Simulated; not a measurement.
# Os4B8, PBE: a self-consistent calculation at fixed positions

Program: an electronic-structure code (development build), plane waves with its own PAW datasets. The cell is a slab in vacuum. It was generated, and needn't be a real material.

## Input

Lengths are in Å, energies in eV and positions fractional. Keys for the starting density, mixing and convergence are left out.

```yaml
crystal:
  lattice:
    - [4.105857, 0.0, 0.0]
    - [-0.048448, 4.736612, 0.0]
    - [0.0, 0.0, 16.38251]
  atoms:
    - { symbol: Os, position: [0.144035, 0.26193, 0.037696] }
    - { symbol: Os, position: [0.185591, 0.253404, 0.223554] }
    - { symbol: Os, position: [0.842345, 0.768043, 0.123289] }
    - { symbol: Os, position: [0.858999, 0.777752, 0.31098] }
    - { symbol: B, position: [0.635189, 0.074833, 0.048493] }
    - { symbol: B, position: [0.634541, 0.060008, 0.21747] }
    - { symbol: B, position: [0.594582, 0.425206, 0.041557] }
    - { symbol: B, position: [0.631727, 0.433791, 0.224652] }
    - { symbol: B, position: [0.353502, 0.584051, 0.126823] }
    - { symbol: B, position: [0.381987, 0.563315, 0.30896] }
    - { symbol: B, position: [0.419113, 0.923523, 0.142024] }
    - { symbol: B, position: [0.379864, 0.963302, 0.302273] }
kpoints:
  mp_grid: { grid: [5, 4, 1], shift: [0.0, 0.5, 0.0] }
magnetization:
  spin_polarized: false
scf:
  occupations: { method: fermi_dirac }
  lower_state_search: "off"
hamiltonian:
  pseudopotentials: { kind: paw }
  xc: pbe
basis:
  ecutwfc: 420
```

## Result

- Free energy: -46778.2786 eV per cell, -3898.1899 eV per atom (its zero depends on the PAW datasets)
- Energy extrapolated to zero smearing: -46778.1847 eV per cell
- Valence electrons: 88
- k-points at the start of the run: 10
- Spin: not polarised

Electrons near each atom are the smooth valence density's integral over a sphere (radii in Å: Os 1.40, B 1.15). The spheres may overlap, only waves up to 11 Å⁻¹ are summed, and the values aren't ionic charges.

| Atom | Electrons |
|---|---|
| Os 1 | 14.93 |
| Os 2 | 15.37 |
| Os 3 | 15.31 |
| Os 4 | 14.89 |
| B 5 | 3.18 |
| B 6 | 3.64 |
| B 7 | 3.19 |
| B 8 | 3.26 |
| B 9 | 3.33 |
| B 10 | 2.93 |
| B 11 | 3.73 |
| B 12 | 3.14 |

Long-wave Fourier components of the smooth valence density, as the integral over the cell of the density times exp(-iG·r), in electrons:

| h k l | d, Å | Re | Im |
|---|---|---|---|
| 0 0 1 | 16.383 | 31.7 | -61.7 |
| 0 0 2 | 8.191 | -16.3 | -22.6 |
| 0 0 3 | 5.461 | 7.65 | -1.09 |
| 0 1 0 | 4.737 | 2.58 | -0.43 |
| 0 1 1 | 4.550 | 4.58 | -13.8 |
| 0 1 -1 | 4.550 | -6.06 | -7.97 |
| 1 0 0 | 4.106 | 14.0 | -0.77 |
| 0 1 2 | 4.100 | -8.44 | -8.32 |
| 0 1 -2 | 4.100 | 3.25 | -8.64 |
| 0 0 4 | 4.096 | 6.31 | -18.3 |
| 1 0 1 | 3.982 | 6.91 | -13.8 |
| 1 0 -1 | 3.982 | 3.49 | 4.18 |
| 1 0 2 | 3.670 | -3.07 | -5.01 |
| 1 0 -2 | 3.670 | 1.88 | -0.10 |

This state isn't known to be the ground state.
